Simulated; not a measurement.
# Si4Cr2, HSE06: a self-consistent calculation at fixed positions

Program: an electronic-structure code (development build), plane waves with its own PAW datasets. The cell is a known structure type with other elements put in, at an estimated volume. It was generated, and needn't be a real material.

## Input

Lengths are in Å, energies in eV and positions fractional. Keys for the starting density, mixing and convergence are left out.

```yaml
crystal:
  lattice:
    - [3.59274043, 0.0, 0.0]
    - [1.79637071, -7.12753467, 0.0]
    - [0.0, 0.0, -3.54445094]
  atoms:
    - { symbol: Si, position: [0.75, 0.5, 0.75] }
    - { symbol: Si, position: [0.25, 0.5, 0.25] }
    - { symbol: Cr, position: [0.104, 0.792, 0.75], spin: 3.0 }
    - { symbol: Cr, position: [0.896, 0.208, 0.25], spin: -3.0 }
    - { symbol: Si, position: [0.439, 0.122, 0.75] }
    - { symbol: Si, position: [0.561, 0.878, 0.25] }
kpoints:
  mp_grid: { grid: [5, 3, 5], shift: [0, 0, 0] }
magnetization:
  spin_polarized: true
scf:
  occupations: { method: fermi_dirac }
hamiltonian:
  pseudopotentials: { kind: paw }
  xc: hse06
basis:
  ecutwfc: 420
```

## Result

- Free energy: -9297.5030 eV per cell, -1549.5838 eV per atom (its zero depends on the PAW datasets)
- Energy extrapolated to zero smearing: -9297.4692 eV per cell
- Valence electrons: 44
- k-points at the start of the run: 24
- Spin: collinear
- Total spin moment of the cell: about 0.0 μB

Electrons near each atom are the smooth valence density's integral over a sphere (radii in Å: Si 1.40, Cr 1.40). The spheres may overlap, only waves up to 11 Å⁻¹ are summed, and the values aren't ionic charges. The spin moments are the program's own, from other spheres that don't overlap.

| Atom | Electrons | Spin moment, μB |
|---|---|---|
| Si 1 | 3.44 | 0.01 |
| Si 2 | 3.44 | -0.01 |
| Cr 3 | 13.30 | 3.12 |
| Cr 4 | 13.30 | -3.12 |
| Si 5 | 3.44 | 0.12 |
| Si 6 | 3.44 | -0.12 |

Long-wave Fourier components of the smooth valence density, as the integral over the cell of the density times exp(-iG·r), in electrons:

| h k l | d, Å | Re | Im |
|---|---|---|---|
| 0 1 0 | 7.128 | 4.94 | 0.00 |
| 0 2 0 | 3.564 | -14.7 | 0.00 |
| 1 1 0 | 3.484 | 13.5 | 0.00 |
| 1 0 0 | 3.484 | 13.5 | 0.00 |
| 0 1 1 | 3.174 | -17.1 | 0.00 |
| 0 1 -1 | 3.174 | 17.1 | 0.00 |
| 1 2 0 | 2.866 | -7.74 | 0.00 |
| 1 -1 0 | 2.866 | -7.74 | 0.00 |
| 0 2 1 | 2.513 | -7.17 | 0.00 |
| 0 2 -1 | 2.513 | 7.17 | 0.00 |
| 1 0 1 | 2.485 | 9.30 | 0.00 |
| 1 0 -1 | 2.485 | -9.30 | 0.00 |
| 1 1 1 | 2.485 | -9.30 | 0.00 |
| 1 1 -1 | 2.485 | 9.30 | 0.00 |

This state isn't known to be the ground state.
